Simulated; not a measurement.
# Br8Pa2, r2SCAN: a self-consistent calculation at fixed positions

Program: an electronic-structure code (development build), plane waves with its own PAW datasets. The cell is strained, with displaced atoms. It was generated, and needn't be a real material.

## Input

Lengths are in Å, energies in eV and positions fractional. Keys for the starting density, mixing and convergence are left out.

```yaml
crystal:
  lattice:
    - [-4.580769, 4.323696, 4.126585]
    - [4.345898, -4.371244, 3.918853]
    - [4.564113, 4.354588, -4.179315]
  atoms:
    - { symbol: Br, position: [0.358108, 0.805922, 0.55732] }
    - { symbol: Br, position: [0.80963, 0.7557, 0.437495] }
    - { symbol: Br, position: [0.763297, 0.801542, 0.930855] }
    - { symbol: Br, position: [0.78809, 0.349187, 0.04711] }
    - { symbol: Br, position: [0.632894, 0.199097, 0.45347] }
    - { symbol: Br, position: [0.201769, 0.645663, 0.938245] }
    - { symbol: Br, position: [0.253231, 0.200227, 0.049544] }
    - { symbol: Br, position: [0.184019, 0.247031, 0.558608] }
    - { symbol: Pa, position: [0.138649, 0.886814, 0.260276] }
    - { symbol: Pa, position: [0.879026, 0.135883, 0.76689] }
kpoints:
  mp_grid: { grid: [3, 3, 3], shift: [0.0, 0.5, 0.0] }
magnetization:
  spin_polarized: false
scf:
  occupations: { method: fermi_dirac, width: 0.0219 }
  lower_state_search: "off"
hamiltonian:
  pseudopotentials: { kind: paw }
  xc: r2scan
basis:
  ecutwfc: 500
```

## Result

- Free energy: -49673.4661 eV per cell, -4967.3466 eV per atom (its zero depends on the PAW datasets)
- Energy extrapolated to zero smearing: -49673.4498 eV per cell
- Valence electrons: 82
- k-points at the start of the run: 14
- Spin: not polarised

Electrons near each atom are the smooth valence density's integral over a sphere (radii in Å: Br 1.40, Pa 1.40). The spheres may overlap, only waves up to 11 Å⁻¹ are summed, and the values aren't ionic charges.

| Atom | Electrons |
|---|---|
| Br 1 | 6.20 |
| Br 2 | 6.14 |
| Br 3 | 6.19 |
| Br 4 | 6.17 |
| Br 5 | 6.19 |
| Br 6 | 6.14 |
| Br 7 | 6.21 |
| Br 8 | 6.17 |
| Pa 9 | 9.65 |
| Pa 10 | 9.66 |

Long-wave Fourier components of the smooth valence density, as its integral over the cell times exp(-iG·r), in electrons:

| h k l | d, Å | Re | Im |
|---|---|---|---|
| 1 -1 0 | 6.226 | -0.18 | -0.84 |
| 0 0 1 | 6.199 | 0.32 | 1.36 |
| 1 0 -1 | 6.145 | 14.2 | 0.11 |
| 0 1 -1 | 5.932 | -13.8 | -0.48 |
| 1 0 0 | 5.860 | 13.3 | -0.75 |
| 0 1 0 | 5.797 | 14.0 | -1.10 |
| 1 -1 -1 | 4.449 | 19.7 | 1.45 |
| 1 -1 1 | 4.339 | -18.8 | 0.35 |
| 1 1 -1 | 4.017 | 1.18 | 0.44 |
| 1 0 -2 | 3.630 | 0.81 | -1.82 |
| 2 -1 -1 | 3.624 | -0.05 | -0.61 |
| 0 1 -2 | 3.555 | 0.92 | -2.05 |
| 2 -1 0 | 3.534 | 1.57 | 1.27 |
| 1 -2 1 | 3.493 | -0.61 | 0.24 |

This state isn't known to be the ground state.
